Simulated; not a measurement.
# CeSi2Au2, PBE: a self-consistent calculation at fixed positions

Program: an electronic-structure code (development build), plane waves with its own PAW datasets. The cell is a known structure type with other elements put in, then strained and with its atoms displaced. It was generated, and needn't be a real material.

## Input

Lengths are in Å, energies in eV and positions fractional. Keys for the starting density, mixing and convergence are left out.

```yaml
crystal:
  lattice:
    - [-0.004776, 4.377459, -0.049395]
    - [4.344064, -0.004776, -0.002884]
    - [2.173059, 2.244828, -5.314308]
  atoms:
    - { symbol: Ce, position: [0.002685, 0.980742, 0.033635] }
    - { symbol: Si, position: [0.391417, 0.40104, 0.225483] }
    - { symbol: Si, position: [0.633931, 0.631391, 0.782267] }
    - { symbol: Au, position: [0.705413, 0.19149, 0.5291] }
    - { symbol: Au, position: [0.259127, 0.771929, 0.462002] }
kpoints:
  mp_grid: { grid: [5, 5, 4], shift: [0.0, 0.5, 0.0] }
magnetization:
  spin_polarized: false
scf:
  occupations: { method: fermi_dirac }
  lower_state_search: "off"
hamiltonian:
  pseudopotentials: { kind: paw }
  xc: pbe
basis:
  ecutwfc: 420
```

## Result

- Free energy: -34148.4196 eV per cell, -6829.6839 eV per atom (its zero depends on the PAW datasets)
- Energy extrapolated to zero smearing: -34148.2973 eV per cell
- Valence electrons: 58
- k-points at the start of the run: 51
- Spin: not polarised

Electrons near each atom are the smooth valence density's integral over a sphere (radii in Å: Ce 1.40, Si 1.40, Au 1.40). The spheres may overlap, only waves up to 11 Å⁻¹ are summed, and the values aren't ionic charges.

| Atom | Electrons |
|---|---|
| Ce 1 | 9.28 |
| Si 2 | 3.52 |
| Si 3 | 3.51 |
| Au 4 | 17.99 |
| Au 5 | 17.99 |

Long-wave Fourier components of the smooth valence density, as the integral over the cell of the density times exp(-iG·r), in electrons:

| h k l | d, Å | Re | Im |
|---|---|---|---|
| 0 0 1 | 5.287 | -22.1 | -2.70 |
| 1 0 1 | 4.076 | 2.21 | -1.41 |
| 0 1 1 | 4.020 | 2.45 | -0.39 |
| 0 1 0 | 4.016 | 10.9 | 1.96 |
| 1 0 0 | 4.012 | -0.91 | -0.43 |
| 1 -1 0 | 3.087 | -17.0 | -0.50 |
| 1 1 1 | 3.080 | -15.8 | -6.92 |
| 1 0 2 | 2.776 | 9.62 | -0.85 |
| 0 1 2 | 2.739 | 0.73 | -1.86 |
| 0 1 -1 | 2.735 | -5.23 | 0.38 |
| 1 0 -1 | 2.716 | 12.3 | 1.37 |
| 1 -1 1 | 2.683 | 23.8 | -0.79 |
| 1 1 2 | 2.681 | 24.0 | 4.64 |
| 1 -1 -1 | 2.649 | 24.3 | -0.40 |

This state isn't known to be the ground state. Spin polarisation was switched off, and a magnetic state may lie much lower.
